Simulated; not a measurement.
# K4Ge2As4, PBE: a self-consistent calculation at fixed positions

Program: an electronic-structure code (development build), plane waves with its own PAW datasets. The cell is strained, with displaced atoms. It was generated, and needn't be a real material.

## Input

Lengths are in Å, energies in eV and positions fractional. Keys for the starting density, mixing and convergence are left out.

```yaml
crystal:
  lattice:
    - [0.028184, -0.104106, 6.597504]
    - [6.299276, -3.375729, 3.383227]
    - [6.523047, 3.852248, -3.326016]
  atoms:
    - { symbol: K, position: [0.328412, 0.036093, 0.681603] }
    - { symbol: K, position: [0.680177, 0.977465, 0.316314] }
    - { symbol: K, position: [0.1661, 0.679101, 0.021513] }
    - { symbol: K, position: [0.851444, 0.293989, 0.992825] }
    - { symbol: Ge, position: [0.251578, 0.488104, 0.504504] }
    - { symbol: Ge, position: [0.775955, 0.484594, 0.518423] }
    - { symbol: As, position: [0.309497, 0.752409, 0.419018] }
    - { symbol: As, position: [0.675229, 0.227753, 0.574544] }
    - { symbol: As, position: [0.154665, 0.456402, 0.758141] }
    - { symbol: As, position: [0.814532, 0.57259, 0.213885] }
kpoints:
  mp_grid: { grid: [4, 3, 3], shift: [0.5, 0.5, 0.5] }
magnetization:
  spin_polarized: false
scf:
  occupations: { method: gaussian, width: 0.0198 }
  lower_state_search: "off"
hamiltonian:
  pseudopotentials: { kind: paw }
  xc: pbe
basis:
  ecutwfc: 420
```

## Result

- Free energy: -34168.7017 eV per cell, -3416.8702 eV per atom (its zero depends on the PAW datasets)
- Energy extrapolated to zero smearing: -34168.7017 eV per cell
- Valence electrons: 124
- k-points at the start of the run: 18
- Spin: not polarised

Electrons near each atom are the smooth valence density's integral over a sphere (radii in Å: K 1.40, Ge 1.40, As 1.40). The spheres may overlap, only waves up to 11 Å⁻¹ are summed, and the values aren't ionic charges.

| Atom | Electrons |
|---|---|
| K 1 | 7.85 |
| K 2 | 7.85 |
| K 3 | 7.85 |
| K 4 | 7.83 |
| Ge 5 | 13.31 |
| Ge 6 | 13.15 |
| As 7 | 14.23 |
| As 8 | 14.21 |
| As 9 | 14.19 |
| As 10 | 14.06 |

Long-wave Fourier components of the smooth valence density, as its integral over the cell times exp(-iG·r), in electrons:

| h k l | d, Å | Re | Im |
|---|---|---|---|
| 0 0 1 | 6.414 | -36.8 | 0.90 |
| 0 1 1 | 6.399 | 34.7 | 1.23 |
| 0 1 0 | 6.030 | -38.5 | -0.74 |
| 1 1 0 | 5.887 | 1.14 | 3.36 |
| 1 0 -1 | 5.837 | -1.26 | 0.65 |
| 1 1 -1 | 4.913 | 0.63 | -1.33 |
| 1 0 0 | 4.759 | 5.01 | 0.30 |
| 1 0 -2 | 3.979 | -19.7 | 0.91 |
| 1 1 1 | 3.926 | -18.5 | -5.76 |
| 1 2 0 | 3.819 | 15.1 | 0.15 |
| 0 1 2 | 3.781 | -27.9 | 1.65 |
| 1 -1 -1 | 3.720 | 17.9 | 2.54 |
| 1 2 1 | 3.599 | 5.98 | -2.23 |
| 1 -1 -2 | 3.565 | 3.26 | 0.92 |

This state isn't known to be the ground state.
